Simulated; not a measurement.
# Rh2Fe2, PBE with spin-orbit coupling: a self-consistent calculation at fixed positions

Program: an electronic-structure code (development build), plane waves with its own PAW datasets. The cell is strained, with displaced atoms. It was generated, and needn't be a real material.

## Input

Lengths are in Å, energies in eV and positions fractional. Keys for the starting density, mixing and convergence are left out.

```yaml
crystal:
  lattice:
    - [5.95721, 0.125393, -0.067405]
    - [0.062697, 3.140314, -0.042982]
    - [-0.033703, -0.042982, 3.109512]
  atoms:
    - { symbol: Rh, position: [0.25982, 0.476152, 0.500335] }
    - { symbol: Rh, position: [0.743341, 0.516279, 0.513099] }
    - { symbol: Fe, position: [0.005527, 0.976662, 0.023626] }
    - { symbol: Fe, position: [0.48334, 0.997845, 0.004607] }
kpoints:
  mp_grid: { grid: [3, 6, 6], shift: [0.5, 0.5, 0.5] }
magnetization:
  noncollinear: true
  spin_orbit: true
scf:
  occupations: { method: fermi_dirac }
hamiltonian:
  pseudopotentials: { kind: paw_fr }
  xc: pbe
basis:
  ecutwfc: 420
```

## Result

- Free energy: -21768.4398 eV per cell, -5442.1100 eV per atom (its zero depends on the PAW datasets)
- Energy extrapolated to zero smearing: -21768.2033 eV per cell
- Valence electrons: 66
- k-points at the start of the run: 54
- Spin: spinor wavefunctions, with every site's spin moment under 0.01 μB

Electrons near each atom are the smooth valence density's integral over a sphere (radii in Å: Rh 1.40, Fe 1.40). The spheres may overlap, only waves up to 11 Å⁻¹ are summed, and the values aren't ionic charges.

| Atom | Electrons |
|---|---|
| Rh 1 | 16.23 |
| Rh 2 | 16.10 |
| Fe 3 | 15.51 |
| Fe 4 | 15.66 |

Long-wave Fourier components of the smooth valence density, as the integral over the cell of the density times exp(-iG·r), in electrons:

| h k l | d, Å | Re | Im |
|---|---|---|---|
| 1 0 0 | 5.952 | -1.48 | -2.00 |
| 0 1 0 | 3.137 | 1.33 | 1.36 |
| 0 0 1 | 3.108 | 1.22 | -1.14 |
| 2 0 0 | 2.976 | 1.35 | 2.01 |
| 1 1 0 | 2.823 | -1.50 | -0.10 |
| 1 0 -1 | 2.780 | 1.86 | -0.17 |
| 1 0 1 | 2.731 | 0.08 | -2.80 |
| 1 -1 0 | 2.730 | 3.34 | -3.05 |
| 0 1 -1 | 2.238 | 33.6 | 4.11 |
| 2 1 0 | 2.204 | 33.3 | 2.79 |
| 0 1 1 | 2.179 | 32.9 | -0.43 |
| 2 0 -1 | 2.173 | 32.6 | 3.18 |
| 2 0 1 | 2.127 | 31.8 | -1.23 |
| 1 1 -1 | 2.126 | 0.29 | 1.01 |

A later search on this cell and these settings reached a state 563 meV per atom lower, so the state above isn't the ground state.
